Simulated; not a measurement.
# Se6Si2Tl2, a composed functional: a self-consistent calculation at fixed positions

Program: an electronic-structure code (development build), plane waves with its own PAW datasets. The cell is a known structure type with other elements put in, then strained and with its atoms displaced. It was generated, and needn't be a real material.

## Input

Lengths are in Å, energies in eV and positions fractional. Keys for the starting density, mixing and convergence are left out.

```yaml
crystal:
  lattice:
    - [-2.932973, 0.028659, 6.545595]
    - [6.280052, 0.034274, -0.032685]
    - [1.707192, 6.547328, 3.298342]
  atoms:
    - { symbol: Se, position: [0.068513, 0.11974, 0.871168] }
    - { symbol: Se, position: [0.93063, 0.440236, 0.135455] }
    - { symbol: Si, position: [0.730059, 0.820963, 0.038157] }
    - { symbol: Si, position: [0.765034, 0.336938, 0.962508] }
    - { symbol: Se, position: [0.505161, 0.94448, 0.115857] }
    - { symbol: Se, position: [0.628081, 0.573835, 0.890577] }
    - { symbol: Se, position: [0.715971, 0.601412, 0.374739] }
    - { symbol: Se, position: [0.977373, 0.396763, 0.680741] }
    - { symbol: Tl, position: [0.114562, 0.07358, 0.360499] }
    - { symbol: Tl, position: [0.467786, 0.965058, 0.631517] }
kpoints:
  mp_grid: { grid: [3, 4, 3], shift: [0.0, 0.5, 0.0] }
magnetization:
  spin_polarized: false
scf:
  occupations: { method: fermi_dirac }
  lower_state_search: "off"
hamiltonian:
  pseudopotentials: { kind: paw }
  xc: { exchange: { slater: 0.12, b88: 0.88 }, correlation: vwn5 }
basis:
  ecutwfc: 420
```

## Result

- Free energy: -57373.5225 eV per cell, -5737.3522 eV per atom (its zero depends on the PAW datasets)
- Energy extrapolated to zero smearing: -57373.4387 eV per cell
- Valence electrons: 130
- k-points at the start of the run: 18
- Spin: not polarised

Electrons near each atom are the smooth valence density's integral over a sphere (radii in Å: Se 1.40, Si 1.40, Tl 1.40). The spheres may overlap, only waves up to 11 Å⁻¹ are summed, and the values aren't ionic charges.

| Atom | Electrons |
|---|---|
| Se 1 | 15.30 |
| Se 2 | 15.29 |
| Si 3 | 4.43 |
| Si 4 | 4.86 |
| Se 5 | 15.56 |
| Se 6 | 15.43 |
| Se 7 | 14.94 |
| Se 8 | 15.33 |
| Tl 9 | 11.16 |
| Tl 10 | 11.15 |

Long-wave Fourier components of the smooth valence density, as its integral over the cell times exp(-iG·r), in electrons:

| h k l | d, Å | Re | Im |
|---|---|---|---|
| 0 0 1 | 6.515 | 16.6 | 1.58 |
| 1 0 1 | 5.869 | 4.27 | 12.8 |
| 1 0 0 | 5.807 | 10.4 | 23.2 |
| 1 -1 0 | 5.601 | -2.76 | -0.52 |
| 0 1 1 | 5.265 | 9.94 | -4.26 |
| 0 1 0 | 5.207 | -5.60 | -5.91 |
| 1 -1 -1 | 4.254 | 9.35 | 4.74 |
| 1 -1 1 | 4.240 | -12.1 | 10.4 |
| 1 0 2 | 3.639 | -18.3 | 10.5 |
| 1 1 1 | 3.622 | 5.11 | 0.98 |
| 1 0 -1 | 3.594 | -8.56 | 0.81 |
| 0 1 2 | 3.484 | 0.58 | 2.03 |
| 0 1 -1 | 3.434 | -10.3 | -0.65 |
| 2 -1 1 | 3.415 | -17.4 | -11.3 |

This state isn't known to be the ground state.
